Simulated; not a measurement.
# Ir20P10, r2SCAN: a self-consistent calculation at fixed positions

Program: an electronic-structure code (development build), plane waves with its own PAW datasets. The cell is a slab in vacuum. It was generated, and needn't be a real material.

## Input

Lengths are in Å, energies in eV and positions fractional. Keys for the starting density, mixing and convergence are left out.

```yaml
crystal:
  lattice:
    - [4.023935, 0.0, 0.0]
    - [2.055444, -3.487511, 0.0]
    - [0.0, 0.0, 45.078295]
  atoms:
    - { symbol: Ir, position: [0.228781, 0.344216, 0.008555] }
    - { symbol: Ir, position: [0.693112, 0.542849, 0.08145] }
    - { symbol: Ir, position: [0.926022, 0.93689, 0.155782] }
    - { symbol: Ir, position: [0.332544, 0.252667, 0.223567] }
    - { symbol: Ir, position: [0.618465, 0.603571, 0.296564] }
    - { symbol: Ir, position: [0.956646, 0.866595, 0.364318] }
    - { symbol: Ir, position: [0.28935, 0.211908, 0.439042] }
    - { symbol: Ir, position: [0.51577, 0.53952, 0.512417] }
    - { symbol: Ir, position: [0.90353, 0.903029, 0.594651] }
    - { symbol: Ir, position: [0.324305, 0.174639, 0.662099] }
    - { symbol: Ir, position: [0.941893, 0.939993, 0.038833] }
    - { symbol: Ir, position: [0.252772, 0.311899, 0.118185] }
    - { symbol: Ir, position: [0.570171, 0.602566, 0.189653] }
    - { symbol: Ir, position: [0.859762, 0.926731, 0.260247] }
    - { symbol: Ir, position: [0.263324, 0.249526, 0.331907] }
    - { symbol: Ir, position: [0.52482, 0.630019, 0.405323] }
    - { symbol: Ir, position: [0.945234, 0.917441, 0.477375] }
    - { symbol: Ir, position: [0.324692, 0.254582, 0.550222] }
    - { symbol: Ir, position: [0.629817, 0.541984, 0.623116] }
    - { symbol: Ir, position: [0.921497, 0.827637, 0.69336] }
    - { symbol: P, position: [0.271424, 0.356758, 0.067463] }
    - { symbol: P, position: [0.593464, 0.654067, 0.140096] }
    - { symbol: P, position: [0.955331, 0.943837, 0.204516] }
    - { symbol: P, position: [0.251668, 0.219747, 0.280802] }
    - { symbol: P, position: [0.645345, 0.535796, 0.347807] }
    - { symbol: P, position: [0.987391, 0.87557, 0.422522] }
    - { symbol: P, position: [0.296907, 0.175015, 0.492768] }
    - { symbol: P, position: [0.618661, 0.553759, 0.567715] }
    - { symbol: P, position: [0.907155, 0.931718, 0.636106] }
    - { symbol: P, position: [0.240144, 0.149547, 0.712219] }
kpoints:
  mp_grid: { grid: [5, 5, 1], shift: [0.0, 0.5, 0.0] }
magnetization:
  spin_polarized: false
scf:
  occupations: { method: cold, width: 0.1008 }
  lower_state_search: "off"
hamiltonian:
  pseudopotentials: { kind: paw }
  xc: r2scan
basis:
  ecutwfc: 500
```

## Result

- Free energy: -246562.0909 eV per cell, -8218.7364 eV per atom (its zero depends on the PAW datasets)
- Energy extrapolated to zero smearing: -246562.0965 eV per cell
- Valence electrons: 390
- k-points at the start of the run: 13
- Spin: not polarised

Electrons near each atom are the smooth valence density's integral over a sphere (radii in Å: Ir 1.40, P 1.39). The spheres may overlap, only waves up to 11 Å⁻¹ are summed, and the values aren't ionic charges.

| Atom | Electrons |
|---|---|
| Ir 1 | 15.69 |
| Ir 2 | 16.30 |
| Ir 3 | 16.44 |
| Ir 4 | 16.27 |
| Ir 5 | 16.39 |
| Ir 6 | 16.19 |
| Ir 7 | 16.25 |
| Ir 8 | 16.38 |
| Ir 9 | 16.69 |
| Ir 10 | 16.25 |
| Ir 11 | 15.87 |
| Ir 12 | 16.21 |
| Ir 13 | 16.50 |
| Ir 14 | 16.24 |
| Ir 15 | 16.41 |
| Ir 16 | 16.39 |
| Ir 17 | 16.30 |
| Ir 18 | 16.24 |
| Ir 19 | 16.39 |
| Ir 20 | 16.03 |
| P 21 | 5.58 |
| P 22 | 5.49 |
| P 23 | 5.80 |
| P 24 | 5.58 |
| P 25 | 5.58 |
| P 26 | 5.83 |
| P 27 | 5.58 |
| P 28 | 5.17 |
| P 29 | 6.78 |
| P 30 | 4.72 |

Long-wave Fourier components of the smooth valence density, as its integral over the cell times exp(-iG·r), in electrons:

| h k l | d, Å | Re | Im |
|---|---|---|---|
| 0 0 1 | 45.078 | -79.9 | -103 |
| 0 0 2 | 22.539 | 14.6 | -80.9 |
| 0 0 3 | 15.026 | 29.3 | -9.16 |
| 0 0 4 | 11.270 | -12.7 | -0.70 |
| 0 0 5 | 9.016 | -2.22 | -31.2 |
| 0 0 6 | 7.513 | 24.7 | -12.8 |
| 0 0 7 | 6.440 | 3.35 | -8.98 |
| 0 0 8 | 5.635 | -4.75 | -8.32 |
| 0 0 9 | 5.009 | 5.04 | -13.7 |
| 0 0 10 | 4.508 | 16.1 | -10.7 |
| 0 0 11 | 4.098 | -3.94 | 5.16 |
| 0 0 12 | 3.756 | 4.38 | -23.6 |
| 1 1 0 | 3.504 | -10.1 | 32.3 |
| 1 1 1 | 3.494 | -12.0 | -4.78 |

This state isn't known to be the ground state.
